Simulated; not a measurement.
# Sr4Pd4Al2, a composed functional: a self-consistent calculation at fixed positions

Program: an electronic-structure code (development build), plane waves with its own PAW datasets. The cell is strained, with displaced atoms. It was generated, and needn't be a real material.

## Input

Lengths are in Å, energies in eV and positions fractional. Keys for the starting density, mixing and convergence are left out.

```yaml
crystal:
  lattice:
    - [-5.080352, 0.019763, 2.982408]
    - [5.068922, -0.011536, 2.962711]
    - [-0.02913, 7.670822, 2.983165]
  atoms:
    - { symbol: Sr, position: [0.29255, 0.637132, 0.090099] }
    - { symbol: Sr, position: [0.740031, 0.387407, 0.909264] }
    - { symbol: Sr, position: [0.38157, 0.539231, 0.606659] }
    - { symbol: Sr, position: [0.092577, 0.880696, 0.395779] }
    - { symbol: Pd, position: [0.753142, 0.117252, 0.19734] }
    - { symbol: Pd, position: [0.321989, 0.003725, 0.742772] }
    - { symbol: Pd, position: [0.860112, 0.015958, 0.761596] }
    - { symbol: Pd, position: [0.759167, 0.593892, 0.245934] }
    - { symbol: Al, position: [0.014487, 0.936872, 0.002349] }
    - { symbol: Al, position: [0.762761, 0.266588, 0.500088] }
kpoints:
  mp_grid: { grid: [2, 2, 2], shift: [0, 0, 0] }
magnetization:
  spin_polarized: false
scf:
  occupations: { method: fermi_dirac }
hamiltonian:
  pseudopotentials: { kind: paw }
  xc:
    exchange: pbe
    correlation: pbe
    exx: [{ coeff: 0.208, omega: 0.958 }, { coeff: 0.047 }]
basis:
  ecutwfc: 420
```

## Result

The hybrid ran on the mesh above. Its free energy and density were then corrected to a 4×4×3 mesh, by adding the change that a PBE run showed between the two meshes.

- Free energy: -43163.2693 eV per cell, -4316.3269 eV per atom (its zero depends on the PAW datasets)
- Valence electrons: 118
- k-points at the start of the run: 8
- Spin: not polarised

Electrons near each atom are the smooth valence density's integral over a sphere (radii in Å: Sr 1.40, Pd 1.40, Al 1.40). The spheres may overlap, only waves up to 11 Å⁻¹ are summed, and the values aren't ionic charges.

| Atom | Electrons |
|---|---|
| Sr 1 | 8.14 |
| Sr 2 | 8.19 |
| Sr 3 | 8.11 |
| Sr 4 | 8.19 |
| Pd 5 | 17.34 |
| Pd 6 | 17.47 |
| Pd 7 | 17.41 |
| Pd 8 | 17.58 |
| Al 9 | 2.72 |
| Al 10 | 2.15 |

Long-wave Fourier components of the smooth valence density, as its integral over the cell times exp(-iG·r), in electrons:

| h k l | d, Å | Re | Im |
|---|---|---|---|
| 0 0 1 | 7.667 | 7.28 | 0.96 |
| 1 -1 0 | 5.074 | -3.10 | -4.56 |
| 1 0 1 | 4.880 | 24.8 | 7.81 |
| 1 0 0 | 4.864 | 4.50 | 21.5 |
| 0 1 0 | 4.859 | 18.8 | 2.64 |
| 0 1 1 | 4.856 | 6.28 | 19.1 |
| 1 -1 1 | 4.244 | -12.3 | 9.72 |
| 1 -1 -1 | 4.220 | -7.29 | 0.21 |
| 0 0 2 | 3.833 | -41.6 | -8.47 |
| 1 0 2 | 3.634 | -7.53 | -11.6 |
| 0 1 -1 | 3.619 | -7.71 | -27.0 |
| 0 1 2 | 3.616 | -26.0 | 6.22 |
| 1 0 -1 | 3.614 | -22.3 | 13.8 |
| 1 -1 2 | 3.068 | 14.9 | 7.92 |

This state isn't known to be the ground state.
